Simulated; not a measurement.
# Sn4O12Ba4, PBE +U: a self-consistent calculation at fixed positions

Program: an electronic-structure code (development build), plane waves with its own PAW datasets. The cell is a crystal's, with a point defect. It was generated, and needn't be a real material.

## Input

Lengths are in Å, energies in eV and positions fractional. Keys for the starting density, mixing and convergence are left out.

```yaml
crystal:
  lattice:
    - [4.10795679, 4.10795679, 0.0]
    - [-4.10795679, 4.10795679, 0.0]
    - [0.0, 0.0, 8.21591359]
  atoms:
    - { symbol: Sn, position: [0.0, 0.0, 0.0] }
    - { symbol: Sn, position: [0.0, 0.0, 0.5] }
    - { symbol: Sn, position: [0.5, 0.5, 0.014956972] }
    - { symbol: Sn, position: [0.5, 0.5, 0.485043028] }
    - { symbol: O, position: [0.25, 0.75, 0.0] }
    - { symbol: O, position: [0.25, 0.75, 0.5] }
    - { symbol: O, position: [0.75, 0.25, 0.0] }
    - { symbol: O, position: [0.75, 0.25, 0.5] }
    - { symbol: O, position: [0.25, 0.25, 0.0] }
    - { symbol: O, position: [0.25, 0.25, 0.5] }
    - { symbol: O, position: [0.75, 0.75, 0.0] }
    - { symbol: O, position: [0.75, 0.75, 0.5] }
    - { symbol: O, position: [0.0, 0.0, 0.25] }
    - { symbol: O, position: [0.0, 0.0, 0.75] }
    - { symbol: O, position: [0.5, 0.5, 0.25] }
    - { symbol: O, position: [0.5, 0.5, 0.75], spin: 1.0 }
    - { symbol: Ba, position: [0.5, 0.0, 0.25] }
    - { symbol: Ba, position: [0.5, 0.0, 0.75] }
    - { symbol: Ba, position: [0.0, 0.5, 0.25] }
    - { symbol: Ba, position: [0.0, 0.5, 0.75] }
kpoints:
  mp_grid: { grid: [3, 3, 3], shift: [0.5, 0.5, 0.5] }
magnetization:
  spin_polarized: true
scf:
  occupations: { method: fermi_dirac, width: 0.0192 }
hamiltonian:
  pseudopotentials: { kind: paw }
  xc: pbe
  hubbard:
    projectors: all-electron-ortho-atomic
    sites: [{ species: O, l: p, u_eff: 7.58 }]
basis:
  ecutwfc: 420
total_charge: 1
```

## Result

- Free energy: -54700.2408 eV per cell, -2735.0120 eV per atom (its zero depends on the PAW datasets)
- Energy extrapolated to zero smearing: -54700.2408 eV per cell
- Valence electrons: 167
- k-points at the start of the run: 14 (the crystal's symmetry wasn't imposed)
- Spin: collinear
- Total spin moment of the cell: about 1.0 μB

Electrons near each atom are the smooth valence density's integral over a sphere (radii in Å: Sn 1.40, O 0.95, Ba 1.40). The spheres may overlap, only waves up to 11 Å⁻¹ are summed, and the values aren't ionic charges. The spin moments are the program's own, from other spheres that don't overlap.

| Atom | Electrons | Spin moment, μB |
|---|---|---|
| Sn 1 | 12.63 | 0.00 |
| Sn 2 | 12.63 | 0.00 |
| Sn 3 | 12.71 | 0.00 |
| Sn 4 | 12.71 | 0.00 |
| O 5 | 5.81 | 0.01 |
| O 6 | 5.81 | 0.01 |
| O 7 | 5.81 | 0.01 |
| O 8 | 5.81 | 0.01 |
| O 9 | 5.82 | 0.00 |
| O 10 | 5.82 | 0.00 |
| O 11 | 5.82 | 0.00 |
| O 12 | 5.82 | 0.00 |
| O 13 | 5.82 | 0.00 |
| O 14 | 5.82 | 0.00 |
| O 15 | 5.93 | 0.00 |
| O 16 | 5.51 | 0.84 |
| Ba 17 | 7.36 | 0.00 |
| Ba 18 | 7.35 | 0.01 |
| Ba 19 | 7.36 | 0.00 |
| Ba 20 | 7.35 | 0.01 |

Long-wave Fourier components of the smooth valence density, as its integral over the cell times exp(-iG·r), in electrons:

| h k l | d, Å | Re | Im |
|---|---|---|---|
| 0 0 1 | 8.216 | 0.00 | -2.55 |
| 0 1 0 | 5.809 | 0.32 | 0.00 |
| 1 0 0 | 5.809 | 0.32 | 0.00 |
| 0 1 1 | 4.744 | 0.00 | 2.26 |
| 0 1 -1 | 4.744 | 0.00 | -2.26 |
| 1 0 1 | 4.744 | 0.00 | 2.26 |
| 1 0 -1 | 4.744 | 0.00 | -2.26 |
| 0 0 2 | 4.108 | 39.3 | 0.00 |
| 1 1 0 | 4.108 | 38.8 | 0.00 |
| 1 -1 0 | 4.108 | 39.0 | 0.00 |
| 1 1 1 | 3.674 | 0.00 | -2.05 |
| 1 1 -1 | 3.674 | 0.00 | 2.05 |
| 1 -1 1 | 3.674 | 0.00 | -1.91 |
| 1 -1 -1 | 3.674 | 0.00 | 1.91 |

This state isn't known to be the ground state.
